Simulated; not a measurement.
# Ga8S2, PBE: a self-consistent calculation at fixed positions

Program: an electronic-structure code (development build), plane waves with its own PAW datasets. The cell is a known structure type with other elements put in, then strained and with its atoms displaced. It was generated, and needn't be a real material.

## Input

Lengths are in Å, energies in eV and positions fractional. Keys for the starting density, mixing and convergence are left out.

```yaml
crystal:
  lattice:
    - [1.858488, 3.219152, 0.049223]
    - [-1.785448, 3.176982, -0.000758]
    - [0.177781, 0.099527, 12.939427]
  atoms:
    - { symbol: Ga, position: [0.323508, 0.337842, 0.071193] }
    - { symbol: Ga, position: [0.625585, 0.695988, 0.57595] }
    - { symbol: Ga, position: [0.227819, 0.386197, 0.435955] }
    - { symbol: Ga, position: [0.653033, 0.73566, 0.943675] }
    - { symbol: S, position: [0.018694, 0.040329, 0.244811] }
    - { symbol: S, position: [0.027219, 0.945659, 0.753039] }
    - { symbol: Ga, position: [0.321197, 0.308834, 0.893364] }
    - { symbol: Ga, position: [0.634883, 0.731574, 0.398062] }
    - { symbol: Ga, position: [0.342124, 0.304526, 0.597716] }
    - { symbol: Ga, position: [0.667375, 0.685945, 0.117654] }
kpoints:
  mp_grid: { grid: [6, 6, 2], shift: [0.0, 0.5, 0.0] }
magnetization:
  spin_polarized: false
scf:
  occupations: { method: fermi_dirac }
  lower_state_search: "off"
hamiltonian:
  pseudopotentials: { kind: paw }
  xc: pbe
basis:
  ecutwfc: 420
```

## Result

- Free energy: -32055.1204 eV per cell, -3205.5120 eV per atom (its zero depends on the PAW datasets)
- Energy extrapolated to zero smearing: -32055.0756 eV per cell
- Valence electrons: 116
- k-points at the start of the run: 36
- Spin: not polarised

Electrons near each atom are the smooth valence density's integral over a sphere (radii in Å: Ga 1.40, S 1.32). The spheres may overlap, only waves up to 11 Å⁻¹ are summed, and the values aren't ionic charges.

| Atom | Electrons |
|---|---|
| Ga 1 | 12.94 |
| Ga 2 | 13.14 |
| Ga 3 | 13.20 |
| Ga 4 | 13.09 |
| S 5 | 5.20 |
| S 6 | 5.12 |
| Ga 7 | 12.88 |
| Ga 8 | 12.93 |
| Ga 9 | 13.16 |
| Ga 10 | 12.83 |

Long-wave Fourier components of the smooth valence density, as its integral over the cell times exp(-iG·r), in electrons:

| h k l | d, Å | Re | Im |
|---|---|---|---|
| 0 0 1 | 12.935 | -0.53 | -1.16 |
| 0 0 2 | 6.467 | 32.5 | -2.85 |
| 0 0 3 | 4.312 | -2.70 | 0.87 |
| 0 0 4 | 3.234 | -31.1 | 2.43 |
| 1 1 0 | 3.197 | -41.9 | -1.04 |
| 1 0 0 | 3.196 | -29.3 | -5.29 |
| 0 1 0 | 3.134 | -21.6 | 4.59 |
| 1 0 1 | 3.126 | 5.04 | 0.14 |
| 1 1 1 | 3.115 | -7.72 | 3.62 |
| 1 1 -1 | 3.093 | 6.71 | 1.59 |
| 1 0 -1 | 3.080 | -7.82 | 4.66 |
| 0 1 -1 | 3.058 | -4.65 | -3.62 |
| 0 1 1 | 3.035 | 9.07 | 0.98 |
| 1 0 2 | 2.902 | -16.1 | 2.44 |

This state isn't known to be the ground state.
